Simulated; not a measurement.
# Sb4Sm2, a composed functional: a self-consistent calculation at fixed positions

Program: an electronic-structure code (development build), plane waves with its own PAW datasets. The cell is a known structure type with other elements put in, at an estimated volume. It was generated, and needn't be a real material.

## Input

Lengths are in Å, energies in eV and positions fractional. Keys for the starting density, mixing and convergence are left out.

```yaml
crystal:
  lattice:
    - [4.376361, 0.0, 0.0]
    - [0.0, 4.376361, 0.0]
    - [0.0, 0.0, 8.954534]
  atoms:
    - { symbol: Sb, position: [0.0, 0.0, 0.0] }
    - { symbol: Sb, position: [0.5, 0.5, 0.0] }
    - { symbol: Sb, position: [0.5, 0.0, 0.635] }
    - { symbol: Sb, position: [0.0, 0.5, 0.365] }
    - { symbol: Sm, position: [0.5, 0.0, 0.28] }
    - { symbol: Sm, position: [0.0, 0.5, 0.72] }
kpoints:
  mp_grid: { grid: [4, 4, 2], shift: [0.5, 0.5, 0.5] }
magnetization:
  spin_polarized: false
scf:
  occupations: { method: methfessel_paxton, width: 0.1806 }
hamiltonian:
  pseudopotentials: { kind: paw }
  xc: { exchange: r2scan, correlation: pbe }
basis:
  ecutwfc: 500
```

## Result

- Free energy: -42503.7797 eV per cell, -7083.9633 eV per atom (its zero depends on the PAW datasets)
- Energy extrapolated to zero smearing: -42503.7928 eV per cell
- Valence electrons: 92
- k-points at the start of the run: 16 (the crystal's symmetry wasn't imposed)
- Spin: not polarised

Electrons near each atom are the smooth valence density's integral over a sphere (radii in Å: Sb 1.40, Sm 1.40). The spheres may overlap, only waves up to 11 Å⁻¹ are summed, and the values aren't ionic charges.

| Atom | Electrons |
|---|---|
| Sb 1 | 13.07 |
| Sb 2 | 13.08 |
| Sb 3 | 13.13 |
| Sb 4 | 13.13 |
| Sm 5 | 13.69 |
| Sm 6 | 13.69 |

Long-wave Fourier components of the smooth valence density, as the integral over the cell of the density times exp(-iG·r), in electrons:

| h k l | d, Å | Re | Im |
|---|---|---|---|
| 0 0 1 | 8.954 | 3.87 | 0.00 |
| 0 0 2 | 4.477 | -1.69 | 0.00 |
| 0 1 0 | 4.376 | -0.04 | 0.00 |
| 1 0 0 | 4.376 | -0.04 | 0.00 |
| 0 1 1 | 3.932 | 0.01 | -4.93 |
| 0 1 -1 | 3.932 | 0.01 | 4.93 |
| 1 0 1 | 3.932 | 0.01 | 4.93 |
| 1 0 -1 | 3.932 | 0.01 | -4.93 |
| 0 1 2 | 3.130 | 0.00 | -11.7 |
| 0 1 -2 | 3.130 | 0.00 | 11.7 |
| 1 0 2 | 3.130 | 0.00 | 11.7 |
| 1 0 -2 | 3.130 | 0.00 | -11.7 |
| 1 1 0 | 3.095 | -17.6 | 0.00 |
| 1 -1 0 | 3.095 | -17.6 | 0.00 |

This state isn't known to be the ground state. Spin polarisation was switched off, and a magnetic state may lie much lower.
